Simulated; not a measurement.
# Sn4Lu4Pd8, PBE: a self-consistent calculation at fixed positions

Program: an electronic-structure code (development build), plane waves with its own PAW datasets. The cell is a slab in vacuum. It was generated, and needn't be a real material.

## Input

Lengths are in Å, energies in eV and positions fractional. Keys for the starting density, mixing and convergence are left out.

```yaml
crystal:
  lattice:
    - [4.913587, 0.0, 0.0]
    - [2.599785, 4.185137, 0.0]
    - [0.0, 0.0, 23.894495]
  atoms:
    - { symbol: Sn, position: [0.810482, 0.756676, 0.144206] }
    - { symbol: Sn, position: [0.091251, 0.166792, 0.311903] }
    - { symbol: Sn, position: [0.478218, 0.45645, 0.477588] }
    - { symbol: Sn, position: [0.768571, 0.81153, 0.644656] }
    - { symbol: Lu, position: [0.089193, 0.13226, 0.07028] }
    - { symbol: Lu, position: [0.468336, 0.49207, 0.23415] }
    - { symbol: Lu, position: [0.751759, 0.847209, 0.391213] }
    - { symbol: Lu, position: [0.11311, 0.157428, 0.55564] }
    - { symbol: Pd, position: [0.443318, 0.445992, 0.103161] }
    - { symbol: Pd, position: [0.747637, 0.774822, 0.270994] }
    - { symbol: Pd, position: [0.100653, 0.140407, 0.427647] }
    - { symbol: Pd, position: [0.439438, 0.52501, 0.603707] }
    - { symbol: Pd, position: [0.815321, 0.759102, 0.021748] }
    - { symbol: Pd, position: [0.129215, 0.08721, 0.186554] }
    - { symbol: Pd, position: [0.426977, 0.503261, 0.344088] }
    - { symbol: Pd, position: [0.830674, 0.73109, 0.526951] }
kpoints:
  mp_grid: { grid: [4, 4, 1], shift: [0.5, 0.0, 0.0] }
magnetization:
  spin_polarized: false
scf:
  occupations: { method: fermi_dirac }
  lower_state_search: "off"
hamiltonian:
  pseudopotentials: { kind: paw }
  xc: pbe
basis:
  ecutwfc: 420
```

## Result

- Free energy: -138817.8656 eV per cell, -8676.1166 eV per atom (its zero depends on the PAW datasets)
- Energy extrapolated to zero smearing: -138817.7189 eV per cell
- Valence electrons: 300
- k-points at the start of the run: 8
- Spin: not polarised

Electrons near each atom are the smooth valence density's integral over a sphere (radii in Å: Sn 1.40, Lu 1.40, Pd 1.40). The spheres may overlap, only waves up to 11 Å⁻¹ are summed, and the values aren't ionic charges.

| Atom | Electrons |
|---|---|
| Sn 1 | 12.22 |
| Sn 2 | 12.30 |
| Sn 3 | 12.19 |
| Sn 4 | 12.10 |
| Lu 5 | 22.83 |
| Lu 6 | 22.99 |
| Lu 7 | 22.84 |
| Lu 8 | 22.90 |
| Pd 9 | 17.22 |
| Pd 10 | 17.36 |
| Pd 11 | 17.28 |
| Pd 12 | 17.17 |
| Pd 13 | 17.08 |
| Pd 14 | 17.28 |
| Pd 15 | 17.32 |
| Pd 16 | 17.33 |

Long-wave Fourier components of the smooth valence density, as its integral over the cell times exp(-iG·r), in electrons:

| h k l | d, Å | Re | Im |
|---|---|---|---|
| 0 0 1 | 23.895 | -57.9 | -113 |
| 0 0 2 | 11.947 | 29.6 | -50.4 |
| 0 0 3 | 7.965 | 2.80 | 2.08 |
| 0 0 4 | 5.974 | -14.4 | -43.3 |
| 0 0 5 | 4.779 | 15.6 | -12.9 |
| 1 1 0 | 4.300 | -3.73 | -16.1 |
| 1 1 1 | 4.232 | -3.45 | -9.17 |
| 1 1 -1 | 4.232 | 11.5 | 11.9 |
| 0 1 0 | 4.185 | -3.91 | 13.8 |
| 1 0 0 | 4.174 | 10.3 | 9.50 |
| 0 1 1 | 4.122 | 2.45 | -0.64 |
| 0 1 -1 | 4.122 | 5.10 | -7.88 |
| 1 0 1 | 4.112 | 4.91 | 1.89 |
| 1 0 -1 | 4.112 | 8.16 | -9.94 |

This state isn't known to be the ground state.
